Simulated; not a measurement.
# Pu2B2, PBE: a self-consistent calculation at fixed positions

Program: an electronic-structure code (development build), plane waves with its own PAW datasets. The cell matches entry 1511305 of the Crystallography Open Database, at 1.049 times its volume per atom.

## Input

Lengths are in Å, energies in eV and positions fractional. Keys for the starting density, mixing and convergence are left out.

```yaml
crystal:
  lattice:
    - [0.0, 2.49216634, 2.49216634]
    - [2.49216634, 0.0, 2.49216634]
    - [4.98433268, 4.98433268, 0.0]
  atoms:
    - { symbol: Pu, position: [0.5, 0.5, 0.25], spin: 5.0 }
    - { symbol: Pu, position: [0.5, 0.5, 0.75], spin: -5.0 }
    - { symbol: B, position: [0.0, 0.0, 0.0], spin: 0.0 }
    - { symbol: B, position: [0.0, 0.0, 0.5], spin: 0.0 }
kpoints:
  mp_grid: { grid: [6, 6, 3], shift: [0.0, 0.0, 0.0] }
magnetization:
  spin_polarized: true
scf:
  occupations: { method: fermi_dirac, width: 0.0138 }
hamiltonian:
  pseudopotentials: { kind: paw }
  xc: pbe
basis:
  ecutwfc: 420
```

## Result

- Free energy: -30453.3143 eV per cell, -7613.3286 eV per atom (its zero depends on the PAW datasets)
- Energy extrapolated to zero smearing: -30453.3099 eV per cell
- Valence electrons: 38
- k-points at the start of the run: 56 (the crystal's symmetry wasn't imposed)
- Spin: collinear
- Total spin moment of the cell: about 0.0 μB

Electrons near each atom are the smooth valence density's integral over a sphere (radii in Å: Pu 1.40, B 1.15). The spheres may overlap, only waves up to 11 Å⁻¹ are summed, and the values aren't ionic charges. The spin moments are the program's own, from other spheres that don't overlap.

| Atom | Electrons | Spin moment, μB |
|---|---|---|
| Pu 1 | 13.52 | 4.01 |
| Pu 2 | 13.52 | -4.01 |
| B 3 | 2.92 | 0.00 |
| B 4 | 2.92 | 0.00 |

Long-wave Fourier components of the smooth valence density, as the integral over the cell of the density times exp(-iG·r), in electrons:

| h k l | d, Å | Re | Im |
|---|---|---|---|
| 0 0 2 | 2.878 | -11.3 | 0.00 |
| 0 1 0 | 2.878 | -11.3 | 0.00 |
| 1 0 0 | 2.878 | -11.3 | 0.00 |
| 1 1 2 | 2.878 | -11.3 | 0.00 |
| 0 1 2 | 2.492 | 13.0 | 0.00 |
| 1 0 2 | 2.492 | 13.0 | 0.00 |
| 1 1 0 | 2.492 | 13.0 | 0.00 |
| 0 1 -2 | 1.762 | 5.04 | 0.00 |
| 1 0 -2 | 1.762 | 5.04 | 0.00 |
| 1 1 4 | 1.762 | 5.04 | 0.00 |
| 1 2 2 | 1.762 | 5.06 | 0.00 |
| 1 -1 0 | 1.762 | 5.06 | 0.00 |
| 2 1 2 | 1.762 | 5.06 | 0.00 |
| 0 1 4 | 1.503 | -2.12 | 0.00 |

This state isn't known to be the ground state. An open f shell has many self-consistent states, and a run often ends in a higher one.
